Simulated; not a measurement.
# TmSn6Nb6, PBE: a self-consistent calculation at fixed positions

Program: an electronic-structure code (development build), plane waves with its own PAW datasets. The cell is a known structure type with other elements put in, then strained and with its atoms displaced. It was generated, and needn't be a real material.

## Input

Lengths are in Å, energies in eV and positions fractional. Keys for the starting density, mixing and convergence are left out.

```yaml
crystal:
  lattice:
    - [5.76464, 0.011184, -0.00269]
    - [-2.872635, 4.90402, 0.00101]
    - [-0.004451, -0.00064, 9.412638]
  atoms:
    - { symbol: Tm, position: [0.031223, 0.045524, 0.0096] }
    - { symbol: Sn, position: [0.278685, 0.594956, 0.478251] }
    - { symbol: Sn, position: [0.683863, 0.30849, 0.493578] }
    - { symbol: Sn, position: [0.352077, 0.602775, 0.99274] }
    - { symbol: Sn, position: [0.642989, 0.321866, 0.972403] }
    - { symbol: Sn, position: [0.067759, 0.018861, 0.312334] }
    - { symbol: Sn, position: [0.995259, 0.960193, 0.679885] }
    - { symbol: Nb, position: [0.02736, 0.524508, 0.24377] }
    - { symbol: Nb, position: [0.469039, 0.9854, 0.267732] }
    - { symbol: Nb, position: [0.483661, 0.469471, 0.249965] }
    - { symbol: Nb, position: [0.481663, 0.981974, 0.784564] }
    - { symbol: Nb, position: [0.967532, 0.519403, 0.751399] }
    - { symbol: Nb, position: [0.512357, 0.517659, 0.778335] }
kpoints:
  mp_grid: { grid: [4, 4, 2], shift: [0.5, 0.5, 0.5] }
magnetization:
  spin_polarized: false
scf:
  occupations: { method: fermi_dirac }
  lower_state_search: "off"
hamiltonian:
  pseudopotentials: { kind: paw }
  xc: pbe
basis:
  ecutwfc: 420
```

## Result

- Free energy: -76364.9640 eV per cell, -5874.2280 eV per atom (its zero depends on the PAW datasets)
- Energy extrapolated to zero smearing: -76364.6685 eV per cell
- Valence electrons: 185
- k-points at the start of the run: 16
- Spin: not polarised

Electrons near each atom are the smooth valence density's integral over a sphere (radii in Å: Tm 1.40, Sn 1.40, Nb 1.40). The spheres may overlap, only waves up to 11 Å⁻¹ are summed, and the values aren't ionic charges.

| Atom | Electrons |
|---|---|
| Tm 1 | 20.98 |
| Sn 2 | 12.52 |
| Sn 3 | 12.44 |
| Sn 4 | 12.84 |
| Sn 5 | 12.87 |
| Sn 6 | 12.68 |
| Sn 7 | 12.47 |
| Nb 8 | 11.61 |
| Nb 9 | 11.70 |
| Nb 10 | 11.64 |
| Nb 11 | 11.59 |
| Nb 12 | 11.64 |
| Nb 13 | 11.86 |

Long-wave Fourier components of the smooth valence density, as its integral over the cell times exp(-iG·r), in electrons:

| h k l | d, Å | Re | Im |
|---|---|---|---|
| 0 0 1 | 9.413 | 15.2 | -1.42 |
| 1 0 0 | 4.980 | 0.15 | -12.2 |
| 1 -1 0 | 4.963 | 4.18 | -5.37 |
| 0 1 0 | 4.910 | -6.11 | -7.47 |
| 0 0 2 | 4.706 | -10.1 | 14.8 |
| 1 0 -1 | 4.403 | 14.0 | -0.46 |
| 1 0 1 | 4.400 | -11.4 | -3.10 |
| 1 -1 -1 | 4.391 | 15.3 | 3.58 |
| 1 -1 1 | 4.389 | 20.4 | 2.56 |
| 0 1 -1 | 4.353 | 12.7 | -3.06 |
| 0 1 1 | 4.353 | 3.12 | -6.24 |
| 1 0 -2 | 3.422 | 0.29 | 15.3 |
| 1 0 2 | 3.419 | 5.85 | -13.9 |
| 1 -1 -2 | 3.416 | 4.96 | 18.8 |

This state isn't known to be the ground state.
